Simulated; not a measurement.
# Ag6Sn2, PBE: a self-consistent calculation at fixed positions

Program: an electronic-structure code (development build), plane waves with its own PAW datasets. The cell is strained, with displaced atoms. It was generated, and needn't be a real material.

## Input

Lengths are in Å, energies in eV and positions fractional. Keys for the starting density, mixing and convergence are left out.

```yaml
crystal:
  lattice:
    - [5.837696, 0.052017, -0.041681]
    - [0.041664, 4.613304, -0.057319]
    - [-0.036208, -0.062165, 5.134843]
  atoms:
    - { symbol: Ag, position: [0.986949, 0.226795, 0.645059] }
    - { symbol: Ag, position: [0.49259, 0.235824, 0.656131] }
    - { symbol: Ag, position: [0.471654, 0.761648, 0.299393] }
    - { symbol: Ag, position: [0.958527, 0.772276, 0.333817] }
    - { symbol: Ag, position: [0.222484, 0.752733, 0.829438] }
    - { symbol: Ag, position: [0.769525, 0.22337, 0.195883] }
    - { symbol: Sn, position: [0.282864, 0.261921, 0.174216] }
    - { symbol: Sn, position: [0.730029, 0.750697, 0.876677] }
kpoints:
  mp_grid: { grid: [3, 4, 4], shift: [0.5, 0.0, 0.0] }
magnetization:
  spin_polarized: false
scf:
  occupations: { method: fermi_dirac }
  lower_state_search: "off"
hamiltonian:
  pseudopotentials: { kind: paw }
  xc: pbe
basis:
  ecutwfc: 420
```

## Result

- Free energy: -57590.0832 eV per cell, -7198.7604 eV per atom (its zero depends on the PAW datasets)
- Energy extrapolated to zero smearing: -57590.0559 eV per cell
- Valence electrons: 142
- k-points at the start of the run: 26
- Spin: not polarised

Electrons near each atom are the smooth valence density's integral over a sphere (radii in Å: Ag 1.40, Sn 1.40). The spheres may overlap, only waves up to 11 Å⁻¹ are summed, and the values aren't ionic charges.

| Atom | Electrons |
|---|---|
| Ag 1 | 18.21 |
| Ag 2 | 18.18 |
| Ag 3 | 18.31 |
| Ag 4 | 18.31 |
| Ag 5 | 18.16 |
| Ag 6 | 18.35 |
| Sn 7 | 12.40 |
| Sn 8 | 12.39 |

Long-wave Fourier components of the smooth valence density, as its integral over the cell times exp(-iG·r), in electrons:

| h k l | d, Å | Re | Im |
|---|---|---|---|
| 1 0 0 | 5.837 | 0.76 | 2.24 |
| 0 0 1 | 5.133 | -5.78 | -6.36 |
| 0 1 0 | 4.612 | 9.20 | 0.28 |
| 1 0 -1 | 3.881 | -15.0 | -3.31 |
| 1 0 1 | 3.828 | 7.97 | 1.30 |
| 1 1 0 | 3.650 | 10.9 | 4.54 |
| 1 -1 0 | 3.588 | -6.57 | 2.02 |
| 0 1 -1 | 3.473 | -10.4 | 10.8 |
| 0 1 1 | 3.390 | 5.20 | 7.94 |
| 1 1 -1 | 3.015 | 0.62 | -1.68 |
| 1 -1 1 | 2.955 | 3.66 | -0.34 |
| 1 1 1 | 2.936 | 0.13 | 0.80 |
| 1 -1 -1 | 2.926 | -8.04 | 3.76 |
| 2 0 0 | 2.918 | 8.20 | 13.7 |

This state isn't known to be the ground state.
